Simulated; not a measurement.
# PtCdC6N6, r2SCAN: a self-consistent calculation at fixed positions

Program: an electronic-structure code (development build), plane waves with its own PAW datasets. The cell is strained, with displaced atoms. It was generated, and needn't be a real material.

## Input

Lengths are in Å, energies in eV and positions fractional. Keys for the starting density, mixing and convergence are left out.

```yaml
crystal:
  lattice:
    - [-0.04463657, 5.7398416, 5.8197977]
    - [5.68956455, 0.01471492, 5.76044621]
    - [5.4923599, 5.48328546, 0.21191958]
  atoms:
    - { symbol: Pt, position: [0.99269946, 0.00085309, 0.00883663] }
    - { symbol: Cd, position: [0.49796532, 0.50286494, 0.4942666] }
    - { symbol: C, position: [0.81520189, 0.18445063, 0.81616789] }
    - { symbol: C, position: [0.81060935, 0.18462765, 0.1936074] }
    - { symbol: C, position: [0.18512599, 0.81523662, 0.1894468] }
    - { symbol: C, position: [0.18714411, 0.8112401, 0.81793705] }
    - { symbol: C, position: [0.81826777, 0.80940212, 0.18790098] }
    - { symbol: C, position: [0.19314653, 0.17931468, 0.8093612] }
    - { symbol: "N", position: [0.70973945, 0.29107476, 0.71209805] }
    - { symbol: "N", position: [0.71116278, 0.2855432, 0.28502706] }
    - { symbol: "N", position: [0.28383129, 0.70943304, 0.28990392] }
    - { symbol: "N", position: [0.28824735, 0.71424232, 0.71672891] }
    - { symbol: "N", position: [0.71914725, 0.71473355, 0.28666151] }
    - { symbol: "N", position: [0.2864291, 0.28479659, 0.70970799] }
kpoints:
  mp_grid: { grid: [3, 3, 3], shift: [0.0, 0.5, 0.0] }
magnetization:
  spin_polarized: false
scf:
  occupations: { method: fermi_dirac, width: 0.0113 }
  lower_state_search: "off"
hamiltonian:
  pseudopotentials: { kind: paw }
  xc: r2scan
basis:
  ecutwfc: 500
```

## Result

- Free energy: -24617.9308 eV per cell, -1758.4236 eV per atom (its zero depends on the PAW datasets)
- Energy extrapolated to zero smearing: -24617.9308 eV per cell
- Valence electrons: 92
- k-points at the start of the run: 14
- Spin: not polarised

Electrons near each atom are the smooth valence density's integral over a sphere (radii in Å: Pt 1.40, Cd 1.40, C 1.06, N 1.02). The spheres may overlap, only waves up to 11 Å⁻¹ are summed, and the values aren't ionic charges.

| Atom | Electrons |
|---|---|
| Pt 1 | 17.35 |
| Cd 2 | 18.45 |
| C 3 | 4.55 |
| C 4 | 4.94 |
| C 5 | 4.77 |
| C 6 | 4.77 |
| C 7 | 4.85 |
| C 8 | 4.69 |
| N 9 | 5.26 |
| N 10 | 5.51 |
| N 11 | 5.42 |
| N 12 | 5.42 |
| N 13 | 5.45 |
| N 14 | 5.37 |

Long-wave Fourier components of the smooth valence density, as its integral over the cell times exp(-iG·r), in electrons:

| h k l | d, Å | Re | Im |
|---|---|---|---|
| 1 0 0 | 6.642 | -0.40 | 0.41 |
| 1 1 1 | 6.569 | 0.52 | -0.86 |
| 0 1 0 | 6.550 | -0.36 | 0.36 |
| 0 0 1 | 6.248 | -0.74 | -1.62 |
| 1 1 0 | 5.678 | 51.2 | 0.99 |
| 0 1 1 | 5.608 | 51.0 | -0.24 |
| 1 0 1 | 5.595 | 51.2 | 0.20 |
| 2 1 1 | 4.086 | 20.2 | 1.14 |
| 1 -1 0 | 4.051 | 20.4 | 0.47 |
| 1 2 1 | 4.048 | 20.0 | -0.19 |
| 1 0 -1 | 3.934 | 19.7 | 1.43 |
| 0 1 -1 | 3.891 | 20.0 | 0.00 |
| 1 1 2 | 3.876 | 19.6 | 0.61 |
| 2 2 1 | 3.476 | -1.73 | -0.32 |

This state isn't known to be the ground state.
